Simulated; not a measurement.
# Si6Sc, a composed functional: a self-consistent calculation at fixed positions

Program: an electronic-structure code (development build), plane waves with its own PAW datasets. The cell is a known structure type with other elements put in, at an estimated volume. It was generated, and needn't be a real material.

## Input

Lengths are in Å, energies in eV and positions fractional. Keys for the starting density, mixing and convergence are left out.

```yaml
crystal:
  lattice:
    - [4.931762, 0.0, 0.0]
    - [0.0, 4.931762, 0.0]
    - [0.0, 0.0, 4.931762]
  atoms:
    - { symbol: Si, position: [0.207, 0.5, 0.5] }
    - { symbol: Si, position: [0.5, 0.207, 0.5] }
    - { symbol: Si, position: [0.793, 0.5, 0.5] }
    - { symbol: Si, position: [0.5, 0.793, 0.5] }
    - { symbol: Si, position: [0.5, 0.5, 0.207] }
    - { symbol: Si, position: [0.5, 0.5, 0.793] }
    - { symbol: Sc, position: [0.0, 0.0, 0.0] }
kpoints:
  mp_grid: { grid: [4, 4, 4], shift: [0.5, 0.5, 0.5] }
magnetization:
  spin_polarized: false
scf:
  occupations: { method: fermi_dirac, width: 0.0383 }
  lower_state_search: "off"
hamiltonian:
  pseudopotentials: { kind: paw }
  xc: { exchange: r2scan, correlation: pbesol }
basis:
  ecutwfc: 500
```

## Result

- Free energy: -5975.3737 eV per cell, -853.6248 eV per atom (its zero depends on the PAW datasets)
- Energy extrapolated to zero smearing: -5975.3617 eV per cell
- Valence electrons: 35
- k-points at the start of the run: 4
- Spin: not polarised

Electrons near each atom are the smooth valence density's integral over a sphere (radii in Å: Si 1.40, Sc 1.40). The spheres may overlap, only waves up to 11 Å⁻¹ are summed, and the values aren't ionic charges.

| Atom | Electrons |
|---|---|
| Si 1 | 5.02 |
| Si 2 | 5.02 |
| Si 3 | 5.02 |
| Si 4 | 5.02 |
| Si 5 | 5.02 |
| Si 6 | 5.02 |
| Sc 7 | 9.14 |

Long-wave Fourier components of the smooth valence density, as its integral over the cell times exp(-iG·r), in electrons:

| h k l | d, Å | Re | Im |
|---|---|---|---|
| 0 0 1 | 4.932 | -0.46 | 0.00 |
| 0 1 0 | 4.932 | -0.46 | 0.00 |
| 1 0 0 | 4.932 | -0.46 | 0.00 |
| 0 1 1 | 3.487 | 8.53 | 0.00 |
| 0 1 -1 | 3.487 | 8.53 | 0.00 |
| 1 0 1 | 3.487 | 8.53 | 0.00 |
| 1 0 -1 | 3.487 | 8.53 | 0.00 |
| 1 1 0 | 3.487 | 8.53 | 0.00 |
| 1 -1 0 | 3.487 | 8.53 | 0.00 |
| 1 1 1 | 2.847 | 7.27 | 0.00 |
| 1 1 -1 | 2.847 | 7.27 | 0.00 |
| 1 -1 1 | 2.847 | 7.27 | 0.00 |
| 1 -1 -1 | 2.847 | 7.27 | 0.00 |
| 0 0 2 | 2.466 | 6.76 | 0.00 |

This state isn't known to be the ground state.
